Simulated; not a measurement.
# Zr2Fe2Cl12, a composed functional: a self-consistent calculation at fixed positions

Program: an electronic-structure code (development build), plane waves with its own PAW datasets. The cell is strained, with displaced atoms. It was generated, and needn't be a real material.

## Input

Lengths are in Å, energies in eV and positions fractional. Keys for the starting density, mixing and convergence are left out.

```yaml
crystal:
  lattice:
    - [3.147194, 5.295125, 0.124901]
    - [-3.04858, 5.23819, 0.036867]
    - [0.165141, 0.1752, 11.527335]
  atoms:
    - { symbol: Zr, position: [0.674348, 0.660246, 0.752251] }
    - { symbol: Zr, position: [0.318889, 0.334192, 0.258416] }
    - { symbol: Fe, position: [0.027843, 0.998437, 0.744499] }
    - { symbol: Fe, position: [0.995422, 0.001874, 0.255836] }
    - { symbol: Cl, position: [0.332051, 0.94781, 0.632139] }
    - { symbol: Cl, position: [0.693632, 0.319451, 0.627036] }
    - { symbol: Cl, position: [0.976169, 0.697261, 0.631648] }
    - { symbol: Cl, position: [0.711645, 0.978588, 0.865736] }
    - { symbol: Cl, position: [0.976243, 0.314947, 0.866018] }
    - { symbol: Cl, position: [0.317662, 0.700323, 0.878918] }
    - { symbol: Cl, position: [0.637806, 0.045621, 0.375601] }
    - { symbol: Cl, position: [0.305797, 0.672673, 0.369931] }
    - { symbol: Cl, position: [0.986003, 0.31204, 0.367248] }
    - { symbol: Cl, position: [0.332182, 0.999458, 0.113523] }
    - { symbol: Cl, position: [0.004757, 0.676182, 0.130825] }
    - { symbol: Cl, position: [0.650253, 0.322337, 0.131599] }
kpoints:
  mp_grid: { grid: [4, 4, 2], shift: [0.0, 0.0, 0.0] }
magnetization:
  spin_polarized: false
scf:
  occupations: { method: fermi_dirac, width: 0.0557 }
  lower_state_search: "off"
hamiltonian:
  pseudopotentials: { kind: paw }
  xc: { exchange: r2scan, correlation: pbe }
basis:
  ecutwfc: 500
```

## Result

- Free energy: -30388.1239 eV per cell, -1899.2577 eV per atom (its zero depends on the PAW datasets)
- Energy extrapolated to zero smearing: -30388.1239 eV per cell
- Valence electrons: 140
- k-points at the start of the run: 20
- Spin: not polarised

Electrons near each atom are the smooth valence density's integral over a sphere (radii in Å: Zr 1.40, Fe 1.40, Cl 1.28). The spheres may overlap, only waves up to 11 Å⁻¹ are summed, and the values aren't ionic charges.

| Atom | Electrons |
|---|---|
| Zr 1 | 9.99 |
| Zr 2 | 9.98 |
| Fe 3 | 15.77 |
| Fe 4 | 15.36 |
| Cl 5 | 6.42 |
| Cl 6 | 6.28 |
| Cl 7 | 6.34 |
| Cl 8 | 6.31 |
| Cl 9 | 6.34 |
| Cl 10 | 6.28 |
| Cl 11 | 6.32 |
| Cl 12 | 6.31 |
| Cl 13 | 6.35 |
| Cl 14 | 6.22 |
| Cl 15 | 6.27 |
| Cl 16 | 6.28 |

Long-wave Fourier components of the smooth valence density, as its integral over the cell times exp(-iG·r), in electrons:

| h k l | d, Å | Re | Im |
|---|---|---|---|
| 0 0 1 | 11.520 | -1.10 | 0.53 |
| 0 0 2 | 5.760 | -50.3 | 1.18 |
| 1 0 0 | 5.380 | 22.2 | -0.84 |
| 0 1 0 | 5.297 | 22.7 | 0.95 |
| 1 1 0 | 5.264 | 24.2 | -2.58 |
| 1 0 1 | 4.951 | -15.6 | 1.21 |
| 1 1 1 | 4.843 | 17.9 | 0.73 |
| 0 1 -1 | 4.829 | 17.7 | -0.16 |
| 1 0 -1 | 4.802 | 14.1 | -1.91 |
| 0 1 1 | 4.796 | -18.2 | 2.93 |
| 1 1 -1 | 4.734 | -20.7 | -1.58 |
| 1 0 2 | 4.012 | -20.0 | 1.59 |
| 1 1 2 | 3.946 | -17.7 | 2.40 |
| 0 1 -2 | 3.916 | -20.0 | 0.53 |

This state isn't known to be the ground state.
